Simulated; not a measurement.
# Ga4Ba, PBE: a self-consistent calculation at fixed positions

Program: an electronic-structure code (development build), plane waves with its own PAW datasets. The cell is strained, with displaced atoms. It was generated, and needn't be a real material.

## Input

Lengths are in Å, energies in eV and positions fractional. Keys for the starting density, mixing and convergence are left out.

```yaml
crystal:
  lattice:
    - [0.00078, 4.507974, -0.00037]
    - [4.553334, 0.00078, -0.018387]
    - [2.298852, 2.254815, -5.396224]
  atoms:
    - { symbol: Ga, position: [0.782549, 0.248732, 0.470149] }
    - { symbol: Ga, position: [0.262681, 0.723867, 0.522514] }
    - { symbol: Ga, position: [0.384259, 0.35706, 0.238186] }
    - { symbol: Ga, position: [0.652075, 0.620126, 0.731598] }
    - { symbol: Ba, position: [0.010392, 0.006235, 0.98907] }
kpoints:
  mp_grid: { grid: [4, 4, 4], shift: [0.0, 0.5, 0.0] }
magnetization:
  spin_polarized: false
scf:
  occupations: { method: gaussian, width: 0.0799 }
  lower_state_search: "off"
hamiltonian:
  pseudopotentials: { kind: paw }
  xc: pbe
basis:
  ecutwfc: 420
```

## Result

- Free energy: -21083.6206 eV per cell, -4216.7241 eV per atom (its zero depends on the PAW datasets)
- Energy extrapolated to zero smearing: -21083.6180 eV per cell
- Valence electrons: 62
- k-points at the start of the run: 32
- Spin: not polarised

Electrons near each atom are the smooth valence density's integral over a sphere (radii in Å: Ga 1.40, Ba 1.40). The spheres may overlap, only waves up to 11 Å⁻¹ are summed, and the values aren't ionic charges.

| Atom | Electrons |
|---|---|
| Ga 1 | 12.04 |
| Ga 2 | 12.05 |
| Ga 3 | 12.07 |
| Ga 4 | 12.13 |
| Ba 5 | 7.37 |

Long-wave Fourier components of the smooth valence density, as the integral over the cell of the density times exp(-iG·r), in electrons:

| h k l | d, Å | Re | Im |
|---|---|---|---|
| 0 0 1 | 5.387 | -16.1 | -0.09 |
| 0 1 1 | 4.206 | -11.4 | -2.59 |
| 0 1 0 | 4.182 | -10.5 | -1.39 |
| 1 0 1 | 4.159 | -7.90 | 0.07 |
| 1 0 0 | 4.158 | -7.27 | 1.06 |
| 1 1 1 | 3.204 | 3.68 | 1.47 |
| 1 -1 0 | 3.203 | 3.91 | 0.69 |
| 0 1 2 | 2.831 | 19.4 | 4.10 |
| 1 0 2 | 2.809 | 10.5 | 1.58 |
| 0 1 -1 | 2.809 | 20.3 | -0.35 |
| 1 0 -1 | 2.809 | 12.1 | -2.51 |
| 1 1 2 | 2.761 | 20.8 | 0.07 |
| 1 -1 -1 | 2.760 | 18.8 | -4.37 |
| 1 1 0 | 2.747 | 18.2 | -1.18 |

This state isn't known to be the ground state.
